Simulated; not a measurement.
# Ag4Sb4S8N, PBE: a self-consistent calculation at fixed positions

Program: an electronic-structure code (development build), plane waves with its own PAW datasets. The cell is a crystal's, with a point defect. It was generated, and needn't be a real material.

## Input

Lengths are in Å, energies in eV and positions fractional. Keys for the starting density, mixing and convergence are left out.

```yaml
crystal:
  lattice:
    - [0.017951, 4.380875, -0.04275]
    - [6.485527, -2.164266, 0.057961]
    - [1.928931, 0.134746, -13.311518]
  atoms:
    - { symbol: Ag, position: [0.046617, 0.996253, 0.724267] }
    - { symbol: Ag, position: [0.018033, 0.995232, 0.250242] }
    - { symbol: Ag, position: [0.483965, 0.021548, 0.500197] }
    - { symbol: Ag, position: [0.444077, 0.972509, 0.011268] }
    - { symbol: Sb, position: [0.163979, 0.505683, 0.389875] }
    - { symbol: Sb, position: [0.301184, 0.520771, 0.871856] }
    - { symbol: Sb, position: [0.882086, 0.529594, 0.617168] }
    - { symbol: Sb, position: [0.716967, 0.483899, 0.132077] }
    - { symbol: S, position: [0.589603, 0.329751, 0.32366] }
    - { symbol: S, position: [0.763148, 0.266867, 0.807459] }
    - { symbol: S, position: [0.534767, 0.673287, 0.707371] }
    - { symbol: S, position: [0.170171, 0.675497, 0.205706] }
    - { symbol: S, position: [0.293668, 0.20684, 0.586839] }
    - { symbol: S, position: [0.935744, 0.22691, 0.095243] }
    - { symbol: S, position: [0.660433, 0.791397, 0.431352] }
    - { symbol: S, position: [0.076242, 0.808602, 0.910297] }
    - { symbol: "N", position: [0.837994, 0.624506, 0.816479] }
kpoints:
  mp_grid: { grid: [4, 3, 2], shift: [0.0, 0.5, 0.0] }
magnetization:
  spin_polarized: false
scf:
  occupations: { method: fermi_dirac }
  lower_state_search: "off"
hamiltonian:
  pseudopotentials: { kind: paw }
  xc: pbe
basis:
  ecutwfc: 420
```

## Result

- Free energy: -63895.6082 eV per cell, -3758.5652 eV per atom (its zero depends on the PAW datasets)
- Energy extrapolated to zero smearing: -63895.5314 eV per cell
- Valence electrons: 189
- k-points at the start of the run: 14
- Spin: not polarised

Electrons near each atom are the smooth valence density's integral over a sphere (radii in Å: Ag 1.40, Sb 1.40, S 1.32, N 1.02). The spheres may overlap, only waves up to 11 Å⁻¹ are summed, and the values aren't ionic charges.

| Atom | Electrons |
|---|---|
| Ag 1 | 18.12 |
| Ag 2 | 17.90 |
| Ag 3 | 18.35 |
| Ag 4 | 18.00 |
| Sb 5 | 12.93 |
| Sb 6 | 13.06 |
| Sb 7 | 12.86 |
| Sb 8 | 13.15 |
| S 9 | 5.27 |
| S 10 | 5.14 |
| S 11 | 5.50 |
| S 12 | 5.42 |
| S 13 | 5.56 |
| S 14 | 5.35 |
| S 15 | 5.38 |
| S 16 | 5.50 |
| N 17 | 4.69 |

Long-wave Fourier components of the smooth valence density, as its integral over the cell times exp(-iG·r), in electrons:

| h k l | d, Å | Re | Im |
|---|---|---|---|
| 0 0 1 | 13.320 | -4.17 | 3.83 |
| 0 0 2 | 6.660 | -6.15 | -3.31 |
| 0 1 0 | 6.433 | 11.4 | 7.12 |
| 0 1 1 | 6.133 | -7.75 | 2.35 |
| 0 1 -1 | 5.503 | 3.93 | 6.40 |
| 0 1 2 | 4.982 | 0.26 | -10.9 |
| 0 0 3 | 4.440 | -4.20 | -3.91 |
| 0 1 -2 | 4.338 | 14.0 | 6.61 |
| 1 0 0 | 4.153 | 9.28 | -8.40 |
| 1 -1 0 | 4.140 | -9.52 | -17.0 |
| 1 0 1 | 4.038 | -0.17 | 0.59 |
| 1 -1 -1 | 3.983 | -1.66 | -5.05 |
| 1 -1 1 | 3.924 | 2.09 | 3.96 |
| 0 1 3 | 3.915 | 9.65 | 3.06 |

This state isn't known to be the ground state.
